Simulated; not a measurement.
# Lu2P2O8, r2SCAN: a self-consistent calculation at fixed positions

Program: an electronic-structure code (development build), plane waves with its own PAW datasets. The cell matches entry 9011136 of the Crystallography Open Database, at 1.035 times its volume per atom.

## Input

Lengths are in Å, energies in eV and positions fractional. Keys for the starting density, mixing and convergence are left out.

```yaml
crystal:
  lattice:
    - [-3.4351127, 3.4351127, 3.01179272]
    - [3.4351127, -3.4351127, 3.01179272]
    - [3.4351127, 3.4351127, -3.01179272]
  atoms:
    - { symbol: Lu, position: [0.875, 0.125, 0.75] }
    - { symbol: Lu, position: [0.125, 0.875, 0.25] }
    - { symbol: P, position: [0.625, 0.375, 0.25] }
    - { symbol: P, position: [0.375, 0.625, 0.75] }
    - { symbol: O, position: [0.6399, 0.2139, 0.426] }
    - { symbol: O, position: [0.2139, 0.2879, 0.574] }
    - { symbol: O, position: [0.2879, 0.2139, 0.074] }
    - { symbol: O, position: [0.2139, 0.6399, 0.926] }
    - { symbol: O, position: [0.3601, 0.7861, 0.574] }
    - { symbol: O, position: [0.7861, 0.3601, 0.074] }
    - { symbol: O, position: [0.7121, 0.7861, 0.926] }
    - { symbol: O, position: [0.7861, 0.7121, 0.426] }
kpoints:
  mp_grid: { grid: [4, 4, 4], shift: [0.5, 0.5, 0.5] }
magnetization:
  spin_polarized: false
scf:
  occupations: { method: fermi_dirac }
  lower_state_search: "off"
hamiltonian:
  pseudopotentials: { kind: paw }
  xc: r2scan
basis:
  ecutwfc: 500
```

## Result

- Free energy: -35572.6918 eV per cell, -2964.3910 eV per atom (its zero depends on the PAW datasets)
- Energy extrapolated to zero smearing: -35572.6918 eV per cell
- Valence electrons: 108
- k-points at the start of the run: 11
- Spin: not polarised

Electrons near each atom are the smooth valence density's integral over a sphere (radii in Å: Lu 1.40, P 1.39, O 0.95). The spheres may overlap, only waves up to 11 Å⁻¹ are summed, and the values aren't ionic charges.

| Atom | Electrons |
|---|---|
| Lu 1 | 22.86 |
| Lu 2 | 22.86 |
| P 3 | 9.55 |
| P 4 | 9.55 |
| O 5 | 5.95 |
| O 6 | 5.95 |
| O 7 | 5.95 |
| O 8 | 5.95 |
| O 9 | 5.95 |
| O 10 | 5.95 |
| O 11 | 5.95 |
| O 12 | 5.95 |

Long-wave Fourier components of the smooth valence density, as its integral over the cell times exp(-iG·r), in electrons:

| h k l | d, Å | Re | Im |
|---|---|---|---|
| 0 1 0 | 4.529 | 20.4 | 0.00 |
| 0 1 -1 | 4.529 | -20.4 | 0.00 |
| 1 0 0 | 4.529 | 20.4 | 0.00 |
| 1 0 -1 | 4.529 | 20.4 | 0.00 |
| 1 -1 -1 | 3.435 | 48.4 | 0.00 |
| 1 -1 1 | 3.435 | -48.4 | 0.00 |
| 0 1 1 | 2.737 | 11.6 | 0.00 |
| 1 -2 0 | 2.737 | -11.6 | 0.00 |
| 1 -2 1 | 2.737 | -11.6 | 0.00 |
| 2 -1 0 | 2.737 | -11.6 | 0.00 |
| 2 -1 -1 | 2.737 | 11.6 | 0.00 |
| 0 1 -2 | 2.737 | -11.6 | 0.00 |
| 1 0 1 | 2.737 | -11.6 | 0.00 |
| 1 0 -2 | 2.737 | -11.6 | 0.00 |

This state isn't known to be the ground state.
